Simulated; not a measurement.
# PdO2Ag2, revPBE0: a self-consistent calculation at fixed positions

Program: an electronic-structure code (development build), plane waves with its own PAW datasets. The cell matches entry 1509691 of the Crystallography Open Database, at 1.013 times its volume per atom.

## Input

Lengths are in Å, energies in eV and positions fractional. Keys for the starting density, mixing and convergence are left out.

```yaml
crystal:
  lattice:
    - [0.0, 3.020851, 0.0]
    - [4.574641, 0.0, 0.0]
    - [2.28732, 1.510426, -4.969927]
  atoms:
    - { symbol: Pd, position: [0.0, 0.0, 0.0] }
    - { symbol: O, position: [0.3627, 0.8627, 0.2746] }
    - { symbol: O, position: [0.6373, 0.1373, 0.7254] }
    - { symbol: Ag, position: [0.35758, 0.35758, 0.28484] }
    - { symbol: Ag, position: [0.64242, 0.64242, 0.71516] }
kpoints:
  mp_grid: { grid: [4, 3, 2], shift: [0, 0, 0] }
magnetization:
  spin_polarized: false
scf:
  occupations: { method: fermi_dirac, width: 0.0586 }
hamiltonian:
  pseudopotentials: { kind: paw }
  xc: revpbe0
basis:
  ecutwfc: 420
```

## Result

The hybrid ran on the mesh above. Its free energy and density were then corrected to a 6×4×4 mesh, by adding the change that a revPBE run showed between the two meshes.

- Free energy: -23306.2694 eV per cell, -4661.2539 eV per atom (its zero depends on the PAW datasets)
- Valence electrons: 68
- k-points at the start of the run: 14
- Spin: not polarised

Electrons near each atom are the smooth valence density's integral over a sphere (radii in Å: Pd 1.40, O 0.95, Ag 1.40). The spheres may overlap, only waves up to 11 Å⁻¹ are summed, and the values aren't ionic charges.

| Atom | Electrons |
|---|---|
| Pd 1 | 17.60 |
| O 2 | 5.64 |
| O 3 | 5.64 |
| Ag 4 | 17.97 |
| Ag 5 | 17.97 |

Long-wave Fourier components of the smooth valence density, as its integral over the cell times exp(-iG·r), in electrons:

| h k l | d, Å | Re | Im |
|---|---|---|---|
| 0 0 1 | 4.970 | 6.44 | 0.00 |
| 0 1 1 | 4.156 | 1.77 | 0.00 |
| 0 1 0 | 4.156 | 1.77 | 0.00 |
| 1 0 1 | 2.890 | -9.79 | 0.00 |
| 1 0 0 | 2.890 | -9.79 | 0.00 |
| 0 1 2 | 2.683 | 24.3 | 0.00 |
| 0 1 -1 | 2.683 | 24.3 | 0.00 |
| 1 1 1 | 2.521 | 24.1 | 0.00 |
| 1 -1 0 | 2.521 | 24.1 | 0.00 |
| 0 0 2 | 2.485 | -17.1 | 0.00 |
| 0 2 1 | 2.287 | 35.8 | 0.00 |
| 1 -1 1 | 2.248 | 5.61 | 0.00 |
| 1 1 0 | 2.248 | 5.61 | 0.00 |
| 1 1 2 | 2.248 | 5.61 | 0.00 |

This state isn't known to be the ground state.
